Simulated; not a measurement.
# Co2Cl4, r2SCAN: a self-consistent calculation at fixed positions

Program: an electronic-structure code (development build), plane waves with its own PAW datasets. The cell is a known structure type with other elements put in, at an estimated volume. It was generated, and needn't be a real material.

## Input

Lengths are in Å, energies in eV and positions fractional. Keys for the starting density, mixing and convergence are left out.

```yaml
crystal:
  lattice:
    - [5.81315192, 0.0, 0.0]
    - [0.0, 5.81315192, 0.0]
    - [0.0, 0.0, 3.82128516]
  atoms:
    - { symbol: Co, position: [0.0, 0.0, 0.0], spin: 3.0 }
    - { symbol: Co, position: [0.5, 0.5, 0.5], spin: -3.0 }
    - { symbol: Cl, position: [0.304, 0.304, 0.0] }
    - { symbol: Cl, position: [0.696, 0.696, 0.0] }
    - { symbol: Cl, position: [0.804, 0.196, 0.5] }
    - { symbol: Cl, position: [0.196, 0.804, 0.5] }
kpoints:
  mp_grid: { grid: [3, 3, 5], shift: [0.0, 0.0, 0.5] }
magnetization:
  spin_polarized: true
scf:
  occupations: { method: fermi_dirac, width: 0.0146 }
hamiltonian:
  pseudopotentials: { kind: paw }
  xc: r2scan
basis:
  ecutwfc: 500
```

## Result

- Free energy: -14602.9111 eV per cell, -2433.8185 eV per atom (its zero depends on the PAW datasets)
- Energy extrapolated to zero smearing: -14602.9111 eV per cell
- Valence electrons: 62
- k-points at the start of the run: 12
- Spin: collinear
- Total spin moment of the cell: about 0.0 μB

Electrons near each atom are the smooth valence density's integral over a sphere (radii in Å: Co 1.39, Cl 1.28). The spheres may overlap, only waves up to 11 Å⁻¹ are summed, and the values aren't ionic charges. The spin moments are the program's own, from other spheres that don't overlap.

| Atom | Electrons | Spin moment, μB |
|---|---|---|
| Co 1 | 15.91 | 2.62 |
| Co 2 | 15.91 | -2.62 |
| Cl 3 | 6.25 | -0.03 |
| Cl 4 | 6.25 | -0.03 |
| Cl 5 | 6.25 | 0.03 |
| Cl 6 | 6.25 | 0.03 |

Long-wave Fourier components of the smooth valence density, as its integral over the cell times exp(-iG·r), in electrons:

| h k l | d, Å | Re | Im |
|---|---|---|---|
| 1 1 0 | 4.111 | 30.1 | 0.00 |
| 1 -1 0 | 4.111 | 30.1 | 0.00 |
| 0 1 1 | 3.193 | 20.4 | 0.00 |
| 0 1 -1 | 3.193 | 20.4 | 0.00 |
| 1 0 1 | 3.193 | 20.4 | 0.00 |
| 1 0 -1 | 3.193 | 20.4 | 0.00 |
| 0 2 0 | 2.907 | 14.1 | 0.00 |
| 2 0 0 | 2.907 | 14.1 | 0.00 |
| 1 1 1 | 2.799 | -11.2 | 0.00 |
| 1 1 -1 | 2.799 | -11.2 | 0.00 |
| 1 -1 1 | 2.799 | 11.2 | 0.00 |
| 1 -1 -1 | 2.799 | 11.2 | 0.00 |
| 1 2 0 | 2.600 | 6.58 | 0.00 |
| 1 -2 0 | 2.600 | -6.58 | 0.00 |

This state isn't known to be the ground state.
